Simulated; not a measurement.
# Ca4Si6Ag2, a composed functional: a self-consistent calculation at fixed positions

Program: an electronic-structure code (development build), plane waves with its own PAW datasets. The cell matches entry 1509769 of the Crystallography Open Database, at 1.038 times its volume per atom.

## Input

Lengths are in Å, energies in eV and positions fractional. Keys for the starting density, mixing and convergence are left out.

```yaml
crystal:
  lattice:
    - [-4.209154, 7.284898, 0.0]
    - [4.209154, 0.0, 4.37671]
    - [4.209154, 7.284898, 0.0]
  atoms:
    - { symbol: Ca, position: [0.24885, 0.4977, 0.75115] }
    - { symbol: Ca, position: [0.75115, 0.5023, 0.24885] }
    - { symbol: Ca, position: [0.25, 0.5, 0.25] }
    - { symbol: Ca, position: [0.75, 0.5, 0.75] }
    - { symbol: Si, position: [0.83667, 0.0, 0.32473] }
    - { symbol: Si, position: [0.16333, 0.0, 0.67527] }
    - { symbol: Si, position: [0.67527, 0.0, 0.16333] }
    - { symbol: Si, position: [0.32473, 0.0, 0.83667] }
    - { symbol: Si, position: [0.1618, 0.0, 0.1618] }
    - { symbol: Si, position: [0.8382, 0.0, 0.8382] }
    - { symbol: Ag, position: [0.66668, 0.0, 0.66668] }
    - { symbol: Ag, position: [0.33332, 0.0, 0.33332] }
kpoints:
  mp_grid: { grid: [3, 4, 3], shift: [0.0, 0.0, 0.0] }
magnetization:
  spin_polarized: false
scf:
  occupations: { method: fermi_dirac }
  lower_state_search: "off"
hamiltonian:
  pseudopotentials: { kind: paw }
  xc: { exchange: { b88: 0.34, slater: 0.66 }, correlation: lyp }
basis:
  ecutwfc: 420
```

## Result

- Free energy: -25714.8217 eV per cell, -2142.9018 eV per atom (its zero depends on the PAW datasets)
- Energy extrapolated to zero smearing: -25714.7775 eV per cell
- Valence electrons: 102
- k-points at the start of the run: 14
- Spin: not polarised

Electrons near each atom are the smooth valence density's integral over a sphere (radii in Å: Ca 1.40, Si 1.40, Ag 1.40). The spheres may overlap, only waves up to 11 Å⁻¹ are summed, and the values aren't ionic charges.

| Atom | Electrons |
|---|---|
| Ca 1 | 8.43 |
| Ca 2 | 8.43 |
| Ca 3 | 8.40 |
| Ca 4 | 8.40 |
| Si 5 | 3.42 |
| Si 6 | 3.42 |
| Si 7 | 3.42 |
| Si 8 | 3.42 |
| Si 9 | 3.41 |
| Si 10 | 3.41 |
| Ag 11 | 18.26 |
| Ag 12 | 18.26 |

Long-wave Fourier components of the smooth valence density, as its integral over the cell times exp(-iG·r), in electrons:

| h k l | d, Å | Re | Im |
|---|---|---|---|
| 1 0 1 | 7.285 | -13.6 | 0.00 |
| 0 0 1 | 5.601 | -13.3 | 0.00 |
| 0 1 1 | 5.601 | -13.3 | 0.00 |
| 1 0 0 | 5.601 | -13.3 | 0.00 |
| 1 -1 0 | 5.601 | -13.3 | 0.00 |
| 0 1 0 | 4.377 | 15.4 | 0.00 |
| 1 -1 -1 | 4.209 | 26.2 | 0.00 |
| 1 0 2 | 3.792 | 25.5 | 0.00 |
| 1 1 2 | 3.792 | 25.5 | 0.00 |
| 2 0 1 | 3.792 | 25.5 | 0.00 |
| 2 -1 1 | 3.792 | 25.5 | 0.00 |
| 1 1 1 | 3.752 | -12.3 | 0.00 |
| 1 -1 1 | 3.752 | -12.3 | 0.00 |
| 0 1 2 | 3.644 | 6.35 | 0.00 |

This state isn't known to be the ground state.
